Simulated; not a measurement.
# Ti4C2Cl2, a composed functional: a self-consistent calculation at fixed positions

Program: an electronic-structure code (development build), plane waves with its own PAW datasets. The cell is a known structure type with other elements put in, at an estimated volume. It was generated, and needn't be a real material.

## Input

Lengths are in Å, energies in eV and positions fractional. Keys for the starting density, mixing and convergence are left out.

```yaml
crystal:
  lattice:
    - [1.674531, 2.900371, 0.0]
    - [-1.674531, 2.900371, 0.0]
    - [0.0, 0.0, 11.6852]
  atoms:
    - { symbol: Ti, position: [0.33333, 0.33334, 0.099] }
    - { symbol: Ti, position: [0.66666, 0.66667, 0.599] }
    - { symbol: Ti, position: [0.33333, 0.33334, 0.401] }
    - { symbol: Ti, position: [0.66667, 0.66667, 0.901] }
    - { symbol: C, position: [0.0, 0.0, 0.0] }
    - { symbol: C, position: [0.0, 0.0, 0.5] }
    - { symbol: Cl, position: [0.66667, 0.66666, 0.25] }
    - { symbol: Cl, position: [0.33334, 0.33333, 0.75] }
kpoints:
  mp_grid: { grid: [6, 6, 2], shift: [0.0, 0.0, 0.0] }
magnetization:
  spin_polarized: false
scf:
  occupations: { method: fermi_dirac }
  lower_state_search: "off"
hamiltonian:
  pseudopotentials: { kind: paw }
  xc: { exchange: { b88: 0.68, pbe: 0.32 }, correlation: lyp }
basis:
  ecutwfc: 420
```

## Result

- Free energy: -12693.1790 eV per cell, -1586.6474 eV per atom (its zero depends on the PAW datasets)
- Energy extrapolated to zero smearing: -12693.0746 eV per cell
- Valence electrons: 70
- k-points at the start of the run: 14
- Spin: not polarised

Electrons near each atom are the smooth valence density's integral over a sphere (radii in Å: Ti 1.40, C 1.06, Cl 1.28). The spheres may overlap, only waves up to 11 Å⁻¹ are summed, and the values aren't ionic charges.

| Atom | Electrons |
|---|---|
| Ti 1 | 11.02 |
| Ti 2 | 11.02 |
| Ti 3 | 11.02 |
| Ti 4 | 11.02 |
| C 5 | 3.77 |
| C 6 | 3.77 |
| Cl 7 | 6.41 |
| Cl 8 | 6.41 |

Long-wave Fourier components of the smooth valence density, as its integral over the cell times exp(-iG·r), in electrons:

| h k l | d, Å | Re | Im |
|---|---|---|---|
| 0 0 2 | 5.843 | 9.08 | 0.00 |
| 0 0 4 | 2.921 | -11.2 | 0.00 |
| 0 1 0 | 2.900 | -12.8 | 0.00 |
| 1 0 0 | 2.900 | -12.8 | 0.00 |
| 1 1 0 | 2.900 | -12.8 | 0.00 |
| 0 1 1 | 2.815 | -8.48 | 0.00 |
| 0 1 -1 | 2.815 | 8.48 | 0.00 |
| 1 1 1 | 2.815 | 8.48 | 0.00 |
| 1 1 -1 | 2.815 | -8.48 | 0.00 |
| 1 0 1 | 2.815 | -8.48 | 0.00 |
| 1 0 -1 | 2.815 | 8.48 | 0.00 |
| 0 1 2 | 2.598 | 2.62 | 0.00 |
| 0 1 -2 | 2.598 | 2.62 | 0.00 |
| 1 1 2 | 2.598 | 2.62 | 0.00 |

This state isn't known to be the ground state.
